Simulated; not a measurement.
# YRbS2, r2SCAN: a self-consistent calculation at fixed positions

Program: an electronic-structure code (development build), plane waves with its own PAW datasets. The cell is disordered. It was generated, and needn't be a real material.

## Input

Lengths are in Å, energies in eV and positions fractional. Keys for the starting density, mixing and convergence are left out.

```yaml
crystal:
  lattice:
    - [4.499473, 0.324886, -0.293684]
    - [-0.158676, 5.600077, -0.319235]
    - [-0.080546, -0.324158, 4.899265]
  atoms:
    - { symbol: "Y", position: [0.504117, 0.694061, 0.821273] }
    - { symbol: Rb, position: [0.002092, 0.191031, 0.761001] }
    - { symbol: S, position: [0.475632, 0.988153, 0.355901] }
    - { symbol: S, position: [0.974032, 0.571393, 0.286891] }
kpoints:
  mp_grid: { grid: [4, 3, 4], shift: [0.0, 0.5, 0.0] }
magnetization:
  spin_polarized: false
scf:
  occupations: { method: cold, width: 0.0224 }
  lower_state_search: "off"
hamiltonian:
  pseudopotentials: { kind: paw }
  xc: r2scan
basis:
  ecutwfc: 500
```

## Result

- Free energy: -8952.2253 eV per cell, -2238.0563 eV per atom (its zero depends on the PAW datasets)
- Energy extrapolated to zero smearing: -8952.2252 eV per cell
- Valence electrons: 32
- k-points at the start of the run: 26
- Spin: not polarised

Electrons near each atom are the smooth valence density's integral over a sphere (radii in Å: Y 1.40, Rb 1.40, S 1.32). The spheres may overlap, only waves up to 11 Å⁻¹ are summed, and the values aren't ionic charges.

| Atom | Electrons |
|---|---|
| Y 1 | 8.57 |
| Rb 2 | 7.51 |
| S 3 | 5.22 |
| S 4 | 5.14 |

Long-wave Fourier components of the smooth valence density, as the integral over the cell of the density times exp(-iG·r), in electrons:

| h k l | d, Å | Re | Im |
|---|---|---|---|
| 0 1 0 | 5.566 | 0.19 | 3.80 |
| 0 0 1 | 4.858 | -0.24 | 4.88 |
| 1 0 0 | 4.501 | -1.15 | 0.17 |
| 0 1 -1 | 3.896 | -3.77 | 1.45 |
| 1 1 0 | 3.565 | -3.00 | -10.4 |
| 0 1 1 | 3.462 | -1.18 | 1.91 |
| 1 0 -1 | 3.443 | -0.94 | 1.30 |
| 1 -1 0 | 3.438 | -2.02 | 7.94 |
| 1 0 1 | 3.176 | -0.83 | -0.71 |
| 1 1 -1 | 3.088 | -5.77 | -9.99 |
| 1 -1 1 | 2.822 | -6.30 | 9.24 |
| 1 -1 -1 | 2.791 | 11.6 | -3.94 |
| 0 2 0 | 2.783 | -2.85 | -7.06 |
| 1 1 1 | 2.700 | 9.94 | 4.04 |

This state isn't known to be the ground state.
